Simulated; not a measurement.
# Si2Cu4Mg2Se7, PBE: a self-consistent calculation at fixed positions

Program: an electronic-structure code (development build), plane waves with its own PAW datasets. The cell is a crystal's, with a point defect. It was generated, and needn't be a real material.

## Input

Lengths are in Å, energies in eV and positions fractional. Keys for the starting density, mixing and convergence are left out.

```yaml
crystal:
  lattice:
    - [8.125507, 0.059122, -0.176207]
    - [0.050528, 7.120039, -0.101479]
    - [-0.144169, -0.097149, 6.530246]
  atoms:
    - { symbol: Si, position: [0.9877, 0.325597, 0.004128] }
    - { symbol: Si, position: [0.508433, 0.680318, 0.502406] }
    - { symbol: Cu, position: [0.243871, 0.197083, 0.494844] }
    - { symbol: Cu, position: [0.240248, 0.825321, 0.987023] }
    - { symbol: Cu, position: [0.748146, 0.180229, 0.494639] }
    - { symbol: Cu, position: [0.749764, 0.815286, 0.98693] }
    - { symbol: Mg, position: [0.995368, 0.648686, 0.487726] }
    - { symbol: Mg, position: [0.502529, 0.353135, 0.991138] }
    - { symbol: Se, position: [0.236522, 0.165602, 0.129458] }
    - { symbol: Se, position: [0.268336, 0.845496, 0.640957] }
    - { symbol: Se, position: [0.729507, 0.84082, 0.6366] }
    - { symbol: Se, position: [0.015157, 0.312043, 0.659267] }
    - { symbol: Se, position: [0.507882, 0.682235, 0.156022] }
    - { symbol: Se, position: [0.996117, 0.632849, 0.11147] }
    - { symbol: Se, position: [0.499217, 0.366413, 0.618621] }
kpoints:
  mp_grid: { grid: [3, 3, 3], shift: [0.5, 0.5, 0.0] }
magnetization:
  spin_polarized: false
scf:
  occupations: { method: fermi_dirac }
  lower_state_search: "off"
hamiltonian:
  pseudopotentials: { kind: paw }
  xc: pbe
basis:
  ecutwfc: 420
```

## Result

- Free energy: -69907.7963 eV per cell, -4660.5198 eV per atom (its zero depends on the PAW datasets)
- Energy extrapolated to zero smearing: -69907.7921 eV per cell
- Valence electrons: 216
- k-points at the start of the run: 14
- Spin: not polarised

Electrons near each atom are the smooth valence density's integral over a sphere (radii in Å: Si 1.40, Cu 1.40, Mg 1.40, Se 1.40). The spheres may overlap, only waves up to 11 Å⁻¹ are summed, and the values aren't ionic charges.

| Atom | Electrons |
|---|---|
| Si 1 | 3.34 |
| Si 2 | 3.50 |
| Cu 3 | 18.54 |
| Cu 4 | 18.46 |
| Cu 5 | 18.19 |
| Cu 6 | 18.42 |
| Mg 7 | 8.89 |
| Mg 8 | 8.89 |
| Se 9 | 15.09 |
| Se 10 | 15.08 |
| Se 11 | 15.21 |
| Se 12 | 15.24 |
| Se 13 | 15.19 |
| Se 14 | 15.23 |
| Se 15 | 15.14 |

Long-wave Fourier components of the smooth valence density, as its integral over the cell times exp(-iG·r), in electrons:

| h k l | d, Å | Re | Im |
|---|---|---|---|
| 1 0 0 | 8.119 | -0.75 | -14.6 |
| 0 1 0 | 7.117 | 7.50 | 10.9 |
| 0 0 1 | 6.524 | -8.10 | 13.9 |
| 1 1 0 | 5.388 | -15.9 | -6.30 |
| 1 -1 0 | 5.317 | 15.2 | -7.88 |
| 1 0 -1 | 5.197 | 5.11 | -8.49 |
| 1 0 1 | 4.981 | -10.6 | -8.13 |
| 0 1 -1 | 4.879 | -9.68 | 43.2 |
| 0 1 1 | 4.742 | 1.58 | 57.8 |
| 1 1 -1 | 4.261 | -0.38 | -14.9 |
| 1 -1 -1 | 4.136 | 15.0 | -3.94 |
| 1 -1 1 | 4.107 | 2.49 | -15.7 |
| 2 0 0 | 4.059 | -32.1 | -8.61 |
| 1 1 1 | 4.055 | -7.71 | 4.40 |

This state isn't known to be the ground state.
